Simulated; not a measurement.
# Ni4As4S4, r2SCAN: a self-consistent calculation at fixed positions

Program: an electronic-structure code (development build), plane waves with its own PAW datasets. The cell is a slab in vacuum. It was generated, and needn't be a real material.

## Input

Lengths are in Å, energies in eV and positions fractional. Keys for the starting density, mixing and convergence are left out.

```yaml
crystal:
  lattice:
    - [5.806748, 0.0, 0.0]
    - [0.018803, 5.767097, 0.0]
    - [0.0, 0.0, 16.628393]
  atoms:
    - { symbol: Ni, position: [0.960298, 0.011985, 0.154177] }
    - { symbol: Ni, position: [0.55229, 0.032079, 0.32348] }
    - { symbol: Ni, position: [0.476219, 0.512083, 0.159314] }
    - { symbol: Ni, position: [0.974203, 0.528505, 0.323935] }
    - { symbol: As, position: [0.636047, 0.659923, 0.019367] }
    - { symbol: As, position: [0.89372, 0.419944, 0.192996] }
    - { symbol: As, position: [0.13681, 0.910091, 0.285542] }
    - { symbol: As, position: [0.389291, 0.13777, 0.115224] }
    - { symbol: S, position: [0.378307, 0.410898, 0.28678] }
    - { symbol: S, position: [0.124553, 0.631209, 0.108348] }
    - { symbol: S, position: [0.877924, 0.127535, 0.014018] }
    - { symbol: S, position: [0.614376, 0.922067, 0.191942] }
kpoints:
  mp_grid: { grid: [3, 3, 1], shift: [0.0, 0.0, 0.0] }
magnetization:
  spin_polarized: false
scf:
  occupations: { method: fermi_dirac }
  lower_state_search: "off"
hamiltonian:
  pseudopotentials: { kind: paw }
  xc: r2scan
basis:
  ecutwfc: 500
```

## Result

- Free energy: -46457.1352 eV per cell, -3871.4279 eV per atom (its zero depends on the PAW datasets)
- Energy extrapolated to zero smearing: -46456.9977 eV per cell
- Valence electrons: 156
- k-points at the start of the run: 5
- Spin: not polarised

Electrons near each atom are the smooth valence density's integral over a sphere (radii in Å: Ni 1.38, As 1.40, S 1.32). The spheres may overlap, only waves up to 11 Å⁻¹ are summed, and the values aren't ionic charges.

| Atom | Electrons |
|---|---|
| Ni 1 | 17.74 |
| Ni 2 | 17.21 |
| Ni 3 | 17.77 |
| Ni 4 | 17.29 |
| As 5 | 13.46 |
| As 6 | 14.05 |
| As 7 | 13.79 |
| As 8 | 13.98 |
| S 9 | 5.20 |
| S 10 | 5.29 |
| S 11 | 4.97 |
| S 12 | 5.53 |

Long-wave Fourier components of the smooth valence density, as the integral over the cell of the density times exp(-iG·r), in electrons:

| h k l | d, Å | Re | Im |
|---|---|---|---|
| 0 0 1 | 16.628 | 42.6 | -117 |
| 0 0 2 | 8.314 | -44.5 | -32.0 |
| 1 0 0 | 5.807 | 0.43 | 8.94 |
| 0 1 0 | 5.767 | 1.31 | 1.10 |
| 0 0 3 | 5.543 | 2.85 | 1.50 |
| 1 0 1 | 5.482 | -8.93 | 2.49 |
| 1 0 -1 | 5.482 | -8.59 | 14.6 |
| 0 1 1 | 5.449 | -6.40 | -2.30 |
| 0 1 -1 | 5.449 | -0.18 | 3.07 |
| 1 0 2 | 4.761 | -14.4 | 14.9 |
| 1 0 -2 | 4.761 | -13.9 | 2.40 |
| 0 1 2 | 4.739 | -11.6 | 8.79 |
| 0 1 -2 | 4.739 | 5.66 | 2.73 |
| 0 0 4 | 4.157 | -18.8 | -15.8 |

This state isn't known to be the ground state. Spin polarisation was switched off, and a magnetic state may lie much lower.
